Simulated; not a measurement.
# CBrH, a composed functional: a self-consistent calculation at fixed positions

Program: an electronic-structure code (development build), plane waves with its own PAW datasets. The system is an isolated atom, molecule or cluster in a periodic box.

## Input

Lengths are in Å, energies in eV and positions fractional. Keys for the starting density, mixing and convergence are left out.

```yaml
crystal:
  lattice:
    - [10.865203, 0.0, 0.0]
    - [0.0, 9.500239, 0.0]
    - [0.0, 0.0, 10.75745]
  atoms:
    - { symbol: C, position: [0.506646184, 0.449863301, 0.454342974], spin: 2.0 }
    - { symbol: Br, position: [0.423869413, 0.550136699, 0.588193386] }
    - { symbol: H, position: [0.576130587, 0.51958128, 0.411806614] }
kpoints:
  mp_grid: { grid: [1, 1, 1], shift: [0, 0, 0] }
magnetization:
  spin_polarized: true
scf:
  occupations: { method: fermi_dirac }
hamiltonian:
  pseudopotentials: { kind: paw }
  xc: { exchange: pbe, correlation: pbe, exx: { coeff: 0.267 } }
basis:
  ecutwfc: 420
```

## Result

- Free energy: -3048.0002 eV per cell, -1016.0001 eV per atom (its zero depends on the PAW datasets)
- Valence electrons: 12
- k-points at the start of the run: 1
- Spin: collinear, with every site's spin moment under 0.01 μB

Electrons near each atom are the smooth valence density's integral over a sphere (radii in Å: C 1.06, Br 1.40, H 0.66). The spheres may overlap, only waves up to 11 Å⁻¹ are summed, and the values aren't ionic charges.

| Atom | Electrons |
|---|---|
| C 1 | 3.55 |
| Br 2 | 6.12 |
| H 3 | 0.86 |

Long-wave Fourier components of the smooth valence density, as its integral over the cell times exp(-iG·r), in electrons:

| h k l | d, Å | Re | Im |
|---|---|---|---|
| 1 0 0 | 10.865 | -10.5 | -2.47 |
| 0 0 1 | 10.757 | -10.0 | 1.87 |
| 0 1 0 | 9.500 | -10.5 | 0.82 |
| 1 0 1 | 7.644 | 10.5 | 0.54 |
| 1 0 -1 | 7.644 | 7.11 | 3.34 |
| 1 1 0 | 7.152 | 9.98 | 1.56 |
| 1 -1 0 | 7.152 | 8.38 | 2.64 |
| 0 1 1 | 7.121 | 7.54 | -2.10 |
| 0 1 -1 | 7.121 | 10.0 | 1.04 |
| 1 1 1 | 5.956 | -8.77 | 0.22 |
| 1 1 -1 | 5.956 | -7.97 | -2.90 |
| 1 -1 1 | 5.956 | -9.65 | -1.18 |
| 1 -1 -1 | 5.956 | -4.48 | -2.72 |
| 2 0 0 | 5.433 | 6.91 | 3.41 |

This state isn't known to be the ground state.
